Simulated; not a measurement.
# ZnHgO2, PBE: a self-consistent calculation at fixed positions

Program: an electronic-structure code (development build), plane waves with its own PAW datasets. The cell is a known structure type with other elements put in, then strained and with its atoms displaced. It was generated, and needn't be a real material.

## Input

Lengths are in Å, energies in eV and positions fractional. Keys for the starting density, mixing and convergence are left out.

```yaml
crystal:
  lattice:
    - [2.841317, 1.591489, 0.098926]
    - [2.897772, -1.68852, 0.082748]
    - [-0.054899, -0.029645, -5.377019]
  atoms:
    - { symbol: Zn, position: [0.992701, 0.998916, 0.997542] }
    - { symbol: Hg, position: [0.492547, 0.503325, 0.502426] }
    - { symbol: O, position: [0.329602, 0.344718, 0.217112] }
    - { symbol: O, position: [0.667963, 0.667587, 0.787817] }
kpoints:
  mp_grid: { grid: [6, 6, 4], shift: [0.5, 0.5, 0.0] }
magnetization:
  spin_polarized: false
scf:
  occupations: { method: fermi_dirac }
  lower_state_search: "off"
hamiltonian:
  pseudopotentials: { kind: paw }
  xc: pbe
basis:
  ecutwfc: 420
```

## Result

- Free energy: -18263.6635 eV per cell, -4565.9159 eV per atom (its zero depends on the PAW datasets)
- Energy extrapolated to zero smearing: -18263.6635 eV per cell
- Valence electrons: 44
- k-points at the start of the run: 72
- Spin: not polarised

Electrons near each atom are the smooth valence density's integral over a sphere (radii in Å: Zn 1.40, Hg 1.40, O 0.95). The spheres may overlap, only waves up to 11 Å⁻¹ are summed, and the values aren't ionic charges.

| Atom | Electrons |
|---|---|
| Zn 1 | 11.15 |
| Hg 2 | 19.68 |
| O 3 | 5.82 |
| O 4 | 5.80 |

Long-wave Fourier components of the smooth valence density, as its integral over the cell times exp(-iG·r), in electrons:

| h k l | d, Å | Re | Im |
|---|---|---|---|
| 0 0 1 | 5.372 | -4.02 | 0.38 |
| 0 1 0 | 2.889 | -8.41 | 0.48 |
| 1 1 0 | 2.867 | 15.9 | 0.87 |
| 1 0 0 | 2.805 | -7.76 | -0.21 |
| 0 0 2 | 2.686 | 11.7 | 0.12 |
| 1 1 -1 | 2.575 | -10.7 | -0.04 |
| 0 1 -1 | 2.556 | 24.0 | -0.26 |
| 0 1 1 | 2.533 | 10.8 | 0.19 |
| 1 0 -1 | 2.518 | 23.9 | 1.02 |
| 1 1 1 | 2.486 | 2.82 | 0.13 |
| 1 0 1 | 2.456 | 10.4 | 0.84 |
| 1 1 -2 | 2.003 | 14.6 | 0.57 |
| 0 1 -2 | 1.978 | 3.76 | -0.27 |
| 1 0 -2 | 1.970 | 3.62 | -0.30 |

This state isn't known to be the ground state.
